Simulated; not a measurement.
# LuS, PBE: a self-consistent calculation at fixed positions

Program: an electronic-structure code (development build), plane waves with its own PAW datasets. The cell is a known structure type with other elements put in, at an estimated volume. It was generated, and needn't be a real material.

## Input

Lengths are in Å, energies in eV and positions fractional. Keys for the starting density, mixing and convergence are left out.

```yaml
crystal:
  lattice:
    - [0.0, 2.887542, 2.887542]
    - [2.887542, 0.0, 2.887542]
    - [2.887542, 2.887542, 0.0]
  atoms:
    - { symbol: Lu, position: [0.0, 0.0, 0.0] }
    - { symbol: S, position: [0.5, 0.5, 0.5] }
kpoints:
  mp_grid: { grid: [5, 5, 5], shift: [0.0, 0.0, 0.0] }
magnetization:
  spin_polarized: false
scf:
  occupations: { method: fermi_dirac }
  lower_state_search: "off"
hamiltonian:
  pseudopotentials: { kind: paw }
  xc: pbe
basis:
  ecutwfc: 420
```

## Result

- Free energy: -15637.7093 eV per cell, -7818.8546 eV per atom (its zero depends on the PAW datasets)
- Energy extrapolated to zero smearing: -15637.6906 eV per cell
- Valence electrons: 31
- k-points at the start of the run: 10
- Spin: not polarised

Electrons near each atom are the smooth valence density's integral over a sphere (radii in Å: Lu 1.40, S 1.32). The spheres may overlap, only waves up to 11 Å⁻¹ are summed, and the values aren't ionic charges.

| Atom | Electrons |
|---|---|
| Lu 1 | 22.73 |
| S 2 | 5.34 |

Long-wave Fourier components of the smooth valence density, as its integral over the cell times exp(-iG·r), in electrons:

| h k l | d, Å | Re | Im |
|---|---|---|---|
| 0 0 1 | 3.334 | 15.0 | 0.00 |
| 0 1 0 | 3.334 | 15.0 | 0.00 |
| 1 0 0 | 3.334 | 15.0 | 0.00 |
| 1 1 1 | 3.334 | 15.0 | 0.00 |
| 0 1 1 | 2.888 | 19.2 | 0.00 |
| 1 0 1 | 2.888 | 19.2 | 0.00 |
| 1 1 0 | 2.888 | 19.2 | 0.00 |
| 0 1 -1 | 2.042 | 13.7 | 0.00 |
| 1 0 -1 | 2.042 | 13.7 | 0.00 |
| 1 1 2 | 2.042 | 13.7 | 0.00 |
| 1 2 1 | 2.042 | 13.7 | 0.00 |
| 1 -1 0 | 2.042 | 13.7 | 0.00 |
| 2 1 1 | 2.042 | 13.7 | 0.00 |
| 0 1 2 | 1.741 | 10.4 | 0.00 |

This state isn't known to be the ground state.
